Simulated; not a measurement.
# Ba8Au8Sb8, r2SCAN: a self-consistent calculation at fixed positions

Program: an electronic-structure code (development build), plane waves with its own PAW datasets. The cell is a slab in vacuum. It was generated, and needn't be a real material.

## Input

Lengths are in Å, energies in eV and positions fractional. Keys for the starting density, mixing and convergence are left out.

```yaml
crystal:
  lattice:
    - [10.500382, 0.0, 0.0]
    - [1.161853, -4.608639, 0.0]
    - [0.0, 0.0, 31.02422936]
  atoms:
    - { symbol: Ba, position: [0.044299, 0.116151, 0.28643733] }
    - { symbol: Ba, position: [0.20843, 0.50749, 0.40832962] }
    - { symbol: Ba, position: [0.363243, 0.881957, 0.53226302] }
    - { symbol: Ba, position: [0.554319, 0.329084, 0.65060002] }
    - { symbol: Ba, position: [0.613552, 0.351854, 0.34957714] }
    - { symbol: Ba, position: [0.805536, 0.669305, 0.46837445] }
    - { symbol: Ba, position: [0.94451, 0.136506, 0.59204968] }
    - { symbol: Ba, position: [0.128448, 0.515325, 0.71026782] }
    - { symbol: Au, position: [0.302892, 0.446796, 0.29309215] }
    - { symbol: Au, position: [0.471705, 0.869325, 0.41941493] }
    - { symbol: Au, position: [0.631901, 0.276033, 0.54089764] }
    - { symbol: Au, position: [0.812737, 0.661131, 0.66253176] }
    - { symbol: Au, position: [0.770423, 0.760386, 0.27397941] }
    - { symbol: Au, position: [0.936012, 0.128692, 0.39981538] }
    - { symbol: Au, position: [0.113295, 0.546498, 0.51901924] }
    - { symbol: Au, position: [0.265811, 0.951942, 0.64167014] }
    - { symbol: Sb, position: [0.880345, 0.708998, 0.35836848] }
    - { symbol: Sb, position: [0.053684, 0.057025, 0.47619519] }
    - { symbol: Sb, position: [0.236016, 0.424637, 0.59509394] }
    - { symbol: Sb, position: [0.385457, 0.853788, 0.72602059] }
    - { symbol: Sb, position: [0.36842, 0.937273, 0.3346178] }
    - { symbol: Sb, position: [0.534507, 0.325931, 0.45676144] }
    - { symbol: Sb, position: [0.691927, 0.688907, 0.57988476] }
    - { symbol: Sb, position: [0.850699, 0.116506, 0.705589] }
kpoints:
  mp_grid: { grid: [2, 4, 1], shift: [0.5, 0.0, 0.0] }
magnetization:
  spin_polarized: false
scf:
  occupations: { method: gaussian, width: 0.012 }
  lower_state_search: "off"
hamiltonian:
  pseudopotentials: { kind: paw }
  xc: r2scan
efield:
  axis: 3
  dipole_correction: true
basis:
  ecutwfc: 500
```

## Result

- Free energy: -205035.0108 eV per cell, -8543.1254 eV per atom (its zero depends on the PAW datasets)
- Energy extrapolated to zero smearing: -205035.0090 eV per cell
- Valence electrons: 352
- k-points at the start of the run: 4
- Spin: not polarised

Electrons near each atom are the smooth valence density's integral over a sphere (radii in Å: Ba 1.40, Au 1.40, Sb 1.40). The spheres may overlap, only waves up to 11 Å⁻¹ are summed, and the values aren't ionic charges.

| Atom | Electrons |
|---|---|
| Ba 1 | 7.30 |
| Ba 2 | 7.35 |
| Ba 3 | 7.38 |
| Ba 4 | 7.35 |
| Ba 5 | 7.36 |
| Ba 6 | 7.37 |
| Ba 7 | 7.36 |
| Ba 8 | 7.33 |
| Au 9 | 17.82 |
| Au 10 | 17.92 |
| Au 11 | 17.95 |
| Au 12 | 17.89 |
| Au 13 | 17.77 |
| Au 14 | 17.97 |
| Au 15 | 17.93 |
| Au 16 | 17.87 |
| Sb 17 | 13.23 |
| Sb 18 | 13.26 |
| Sb 19 | 13.26 |
| Sb 20 | 13.01 |
| Sb 21 | 13.18 |
| Sb 22 | 13.22 |
| Sb 23 | 13.29 |
| Sb 24 | 13.12 |

Long-wave Fourier components of the smooth valence density, as its integral over the cell times exp(-iG·r), in electrons:

| h k l | d, Å | Re | Im |
|---|---|---|---|
| 0 0 1 | 31.024 | -228 | -5.30 |
| 0 0 2 | 15.512 | 9.31 | 0.79 |
| 0 0 3 | 10.341 | 70.4 | 4.90 |
| 1 0 0 | 10.182 | 3.22 | -0.05 |
| 1 0 1 | 9.674 | 2.27 | 0.65 |
| 1 0 -1 | 9.674 | -3.63 | -1.19 |
| 1 0 2 | 8.512 | -2.00 | -1.94 |
| 1 0 -2 | 8.512 | -4.59 | 3.14 |
| 0 0 4 | 7.756 | -4.87 | 0.19 |
| 1 0 3 | 7.255 | 3.08 | -0.93 |
| 1 0 -3 | 7.255 | 2.27 | 2.37 |
| 0 0 5 | 6.205 | -39.2 | -8.34 |
| 1 0 4 | 6.170 | -7.61 | 5.59 |
| 1 0 -4 | 6.170 | 13.6 | -13.9 |

This state isn't known to be the ground state.
